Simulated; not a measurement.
# NiCl2, r2SCANh: a self-consistent calculation at fixed positions

Program: an electronic-structure code (development build), plane waves with its own PAW datasets. The cell is a known structure type with other elements put in, then strained and with its atoms displaced. It was generated, and needn't be a real material.

## Input

Lengths are in Å, energies in eV and positions fractional. Keys for the starting density, mixing and convergence are left out.

```yaml
crystal:
  lattice:
    - [3.60732, 0.003573, -0.001278]
    - [-1.800566, 3.134231, -0.002771]
    - [-1.804699, 1.037172, 5.86408]
  atoms:
    - { symbol: Ni, position: [0.962413, 0.964777, 0.010517], spin: 2.0 }
    - { symbol: Cl, position: [0.679876, 0.453999, 0.764048] }
    - { symbol: Cl, position: [0.320257, 0.473741, 0.230581] }
kpoints:
  mp_grid: { grid: [4, 4, 2], shift: [0, 0, 0] }
magnetization:
  spin_polarized: true
scf:
  occupations: { method: methfessel_paxton, width: 0.0972 }
hamiltonian:
  pseudopotentials: { kind: paw }
  xc: r2scanh
basis:
  ecutwfc: 500
```

## Result

The hybrid ran on the mesh above. Its free energy and density were then corrected to a 6×6×3 mesh, by adding the change that an r2SCAN run showed between the two meshes.

- Free energy: -8014.2511 eV per cell, -2671.4170 eV per atom (its zero depends on the PAW datasets)
- Valence electrons: 32
- k-points at the start of the run: 20
- Spin: collinear
- Total spin moment of the cell: about 2.0 μB

Electrons near each atom are the smooth valence density's integral over a sphere (radii in Å: Ni 1.38, Cl 1.28). The spheres may overlap, only waves up to 11 Å⁻¹ are summed, and the values aren't ionic charges. The spin moments are the program's own, from other spheres that don't overlap.

| Atom | Electrons | Spin moment, μB |
|---|---|---|
| Ni 1 | 17.10 | 1.67 |
| Cl 2 | 6.24 | 0.13 |
| Cl 3 | 6.28 | 0.12 |

Long-wave Fourier components of the smooth valence density, as its integral over the cell times exp(-iG·r), in electrons:

| h k l | d, Å | Re | Im |
|---|---|---|---|
| 0 0 1 | 5.865 | 17.5 | -1.02 |
| 0 1 0 | 3.088 | 6.13 | 1.32 |
| 1 0 0 | 3.080 | 10.1 | 3.18 |
| 1 -1 -1 | 3.076 | 7.29 | 2.68 |
| 0 1 1 | 2.952 | 12.8 | 1.97 |
| 1 0 -1 | 2.950 | 18.5 | 3.88 |
| 1 -1 0 | 2.945 | 15.7 | -0.37 |
| 0 0 2 | 2.932 | 6.60 | -1.98 |
| 0 1 -1 | 2.556 | 11.0 | 3.31 |
| 1 0 1 | 2.548 | 7.13 | 2.03 |
| 1 -1 -2 | 2.547 | 9.29 | 2.63 |
| 1 0 -2 | 2.341 | 13.7 | 4.18 |
| 0 1 2 | 2.339 | 15.8 | 2.14 |
| 1 -1 1 | 2.337 | 15.8 | -1.48 |

This state isn't known to be the ground state.
